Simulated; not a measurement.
# Os3LaGa2, r2SCAN: a self-consistent calculation at fixed positions

Program: an electronic-structure code (development build), plane waves with its own PAW datasets. The cell is a known structure type with other elements put in, then strained and with its atoms displaced. It was generated, and needn't be a real material.

## Input

Lengths are in Å, energies in eV and positions fractional. Keys for the starting density, mixing and convergence are left out.

```yaml
crystal:
  lattice:
    - [5.590144, -0.005165, -0.053991]
    - [-2.799545, 4.71597, 0.064403]
    - [-0.03774, 0.030193, 3.879018]
  atoms:
    - { symbol: Os, position: [0.500793, 0.000606, 0.494617] }
    - { symbol: Os, position: [0.512377, 0.527258, 0.494852] }
    - { symbol: Os, position: [0.045174, 0.510352, 0.434648] }
    - { symbol: La, position: [0.978539, 0.961305, 0.02338] }
    - { symbol: Ga, position: [0.360767, 0.677724, 0.0281] }
    - { symbol: Ga, position: [0.642831, 0.362471, 0.997912] }
kpoints:
  mp_grid: { grid: [4, 4, 5], shift: [0.5, 0.0, 0.5] }
magnetization:
  spin_polarized: false
scf:
  occupations: { method: fermi_dirac }
  lower_state_search: "off"
hamiltonian:
  pseudopotentials: { kind: paw }
  xc: r2scan
basis:
  ecutwfc: 500
```

## Result

- Free energy: -48036.9307 eV per cell, -8006.1551 eV per atom (its zero depends on the PAW datasets)
- Energy extrapolated to zero smearing: -48036.8473 eV per cell
- Valence electrons: 85
- k-points at the start of the run: 40
- Spin: not polarised

Electrons near each atom are the smooth valence density's integral over a sphere (radii in Å: Os 1.40, La 1.40, Ga 1.40). The spheres may overlap, only waves up to 11 Å⁻¹ are summed, and the values aren't ionic charges.

| Atom | Electrons |
|---|---|
| Os 1 | 15.09 |
| Os 2 | 15.32 |
| Os 3 | 15.13 |
| La 4 | 8.30 |
| Ga 5 | 13.27 |
| Ga 6 | 12.76 |

Long-wave Fourier components of the smooth valence density, as its integral over the cell times exp(-iG·r), in electrons:

| h k l | d, Å | Re | Im |
|---|---|---|---|
| 1 -1 0 | 4.811 | -12.0 | 2.42 |
| 1 0 0 | 4.804 | -20.1 | -1.37 |
| 0 1 0 | 4.713 | -17.5 | 6.18 |
| 0 0 1 | 3.878 | -6.86 | -7.89 |
| 1 -1 -1 | 3.056 | 4.47 | -7.69 |
| 1 0 -1 | 3.030 | 5.07 | 5.05 |
| 0 1 1 | 3.018 | 4.21 | 3.76 |
| 1 0 1 | 3.005 | 0.36 | -0.18 |
| 1 -1 1 | 2.984 | 8.93 | -0.21 |
| 0 1 -1 | 2.972 | 0.05 | -3.70 |
| 2 -1 0 | 2.795 | 12.1 | 5.73 |
| 1 -2 0 | 2.741 | 11.1 | -0.59 |
| 1 1 0 | 2.737 | 12.0 | -0.18 |
| 2 -2 0 | 2.406 | 9.76 | -5.17 |

This state isn't known to be the ground state.
